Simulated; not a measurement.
# Sn2NbRhNi2Mn, r2SCAN: a self-consistent calculation at fixed positions

Program: an electronic-structure code (development build), plane waves with its own PAW datasets. The cell is a stack of two films. It was generated, and needn't be a real material.

## Input

Lengths are in Å, energies in eV and positions fractional. Keys for the starting density, mixing and convergence are left out.

```yaml
crystal:
  lattice:
    - [4.277825, 0.038842, -0.024678]
    - [2.105274, -3.699154, -0.009998]
    - [-0.043358, -0.004748, 7.545694]
  atoms:
    - { symbol: Sn, position: [0.21778, 0.274099, 0.233058] }
    - { symbol: Nb, position: [0.917194, 0.862759, 0.116999] }
    - { symbol: Rh, position: [0.624524, 0.578703, 0.363656] }
    - { symbol: Ni, position: [0.092199, 0.973727, 0.806247] }
    - { symbol: Ni, position: [0.421688, 0.329857, 0.565529] }
    - { symbol: Mn, position: [0.727253, 0.688684, 0.684139] }
    - { symbol: Sn, position: [0.427353, 0.290238, 0.908942] }
kpoints:
  mp_grid: { grid: [5, 5, 3], shift: [0.5, 0.0, 0.5] }
magnetization:
  spin_polarized: false
scf:
  occupations: { method: gaussian, width: 0.1103 }
  lower_state_search: "off"
hamiltonian:
  pseudopotentials: { kind: paw }
  xc: r2scan
basis:
  ecutwfc: 500
```

## Result

- Free energy: -38644.1084 eV per cell, -5520.5869 eV per atom (its zero depends on the PAW datasets)
- Energy extrapolated to zero smearing: -38644.0727 eV per cell
- Valence electrons: 109
- k-points at the start of the run: 38
- Spin: not polarised

Electrons near each atom are the smooth valence density's integral over a sphere (radii in Å: Sn 1.40, Nb 1.40, Rh 1.40, Ni 1.38, Mn 1.40). The spheres may overlap, only waves up to 11 Å⁻¹ are summed, and the values aren't ionic charges.

| Atom | Electrons |
|---|---|
| Sn 1 | 12.94 |
| Nb 2 | 11.68 |
| Rh 3 | 16.43 |
| Ni 4 | 17.74 |
| Ni 5 | 17.67 |
| Mn 6 | 14.36 |
| Sn 7 | 12.72 |

Long-wave Fourier components of the smooth valence density, as its integral over the cell times exp(-iG·r), in electrons:

| h k l | d, Å | Re | Im |
|---|---|---|---|
| 0 0 1 | 7.545 | -5.19 | 10.4 |
| 0 0 2 | 3.773 | -15.5 | 0.96 |
| 1 0 0 | 3.737 | -10.6 | -4.32 |
| 0 1 0 | 3.718 | -6.22 | -6.32 |
| 1 1 0 | 3.679 | -2.56 | 8.13 |
| 1 0 -1 | 3.363 | 17.9 | -8.21 |
| 0 1 1 | 3.337 | 18.6 | 12.0 |
| 1 0 1 | 3.335 | 22.3 | -7.27 |
| 0 1 -1 | 3.334 | 23.7 | -10.7 |
| 1 1 -1 | 3.319 | 8.40 | -0.76 |
| 1 1 1 | 3.295 | 0.81 | 15.1 |
| 1 0 -2 | 2.669 | -22.2 | 1.61 |
| 0 1 2 | 2.650 | -7.61 | -9.39 |
| 0 1 -2 | 2.647 | -11.0 | -13.2 |

This state isn't known to be the ground state.
